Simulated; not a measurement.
# La4Bi4, r2SCAN: a self-consistent calculation at fixed positions

Program: an electronic-structure code (development build), plane waves with its own PAW datasets. The cell is disordered. It was generated, and needn't be a real material.

## Input

Lengths are in Å, energies in eV and positions fractional. Keys for the starting density, mixing and convergence are left out.

```yaml
crystal:
  lattice:
    - [7.760416, -0.321799, 1.007855]
    - [-1.143296, 7.569512, -0.147583]
    - [-0.007064, 0.718982, 5.310364]
  atoms:
    - { symbol: La, position: [0.494715, 0.157664, 0.085467] }
    - { symbol: La, position: [0.613496, 0.768074, 0.448824] }
    - { symbol: La, position: [0.872243, 0.248543, 0.44034] }
    - { symbol: La, position: [0.845586, 0.57403, 0.91696] }
    - { symbol: Bi, position: [0.235597, 0.138689, 0.641816] }
    - { symbol: Bi, position: [0.882823, 0.006647, 0.962259] }
    - { symbol: Bi, position: [0.215115, 0.527642, 0.58571] }
    - { symbol: Bi, position: [0.107806, 0.865044, 0.314232] }
kpoints:
  mp_grid: { grid: [3, 3, 4], shift: [0.5, 0.0, 0.0] }
magnetization:
  spin_polarized: false
scf:
  occupations: { method: fermi_dirac, width: 0.0213 }
  lower_state_search: "off"
hamiltonian:
  pseudopotentials: { kind: paw }
  xc: r2scan
basis:
  ecutwfc: 500
```

## Result

- Free energy: -74703.7335 eV per cell, -9337.9667 eV per atom (its zero depends on the PAW datasets)
- Energy extrapolated to zero smearing: -74703.7258 eV per cell
- Valence electrons: 104
- k-points at the start of the run: 19
- Spin: not polarised

Electrons near each atom are the smooth valence density's integral over a sphere (radii in Å: La 1.40, Bi 1.40). The spheres may overlap, only waves up to 11 Å⁻¹ are summed, and the values aren't ionic charges.

| Atom | Electrons |
|---|---|
| La 1 | 8.18 |
| La 2 | 8.18 |
| La 3 | 8.23 |
| La 4 | 8.21 |
| Bi 5 | 12.96 |
| Bi 6 | 13.04 |
| Bi 7 | 12.96 |
| Bi 8 | 12.91 |

Long-wave Fourier components of the smooth valence density, as its integral over the cell times exp(-iG·r), in electrons:

| h k l | d, Å | Re | Im |
|---|---|---|---|
| 1 0 0 | 7.606 | 20.0 | -6.09 |
| 0 1 0 | 7.441 | 15.5 | -2.04 |
| 1 -1 0 | 5.975 | 8.32 | -1.87 |
| 0 0 1 | 5.267 | -12.1 | 2.01 |
| 1 1 0 | 4.840 | 1.30 | 5.48 |
| 1 0 1 | 4.660 | 6.33 | 23.7 |
| 0 1 1 | 4.615 | 18.9 | -11.7 |
| 1 0 -1 | 4.061 | -5.91 | 19.7 |
| 0 1 -1 | 4.040 | 1.30 | 6.49 |
| 1 -1 1 | 3.955 | -5.64 | -3.49 |
| 1 -1 -1 | 3.947 | 10.3 | -18.3 |
| 1 1 1 | 3.944 | 3.01 | -3.64 |
| 2 0 0 | 3.803 | -11.7 | -0.05 |
| 0 2 0 | 3.721 | 6.51 | -12.3 |

This state isn't known to be the ground state.
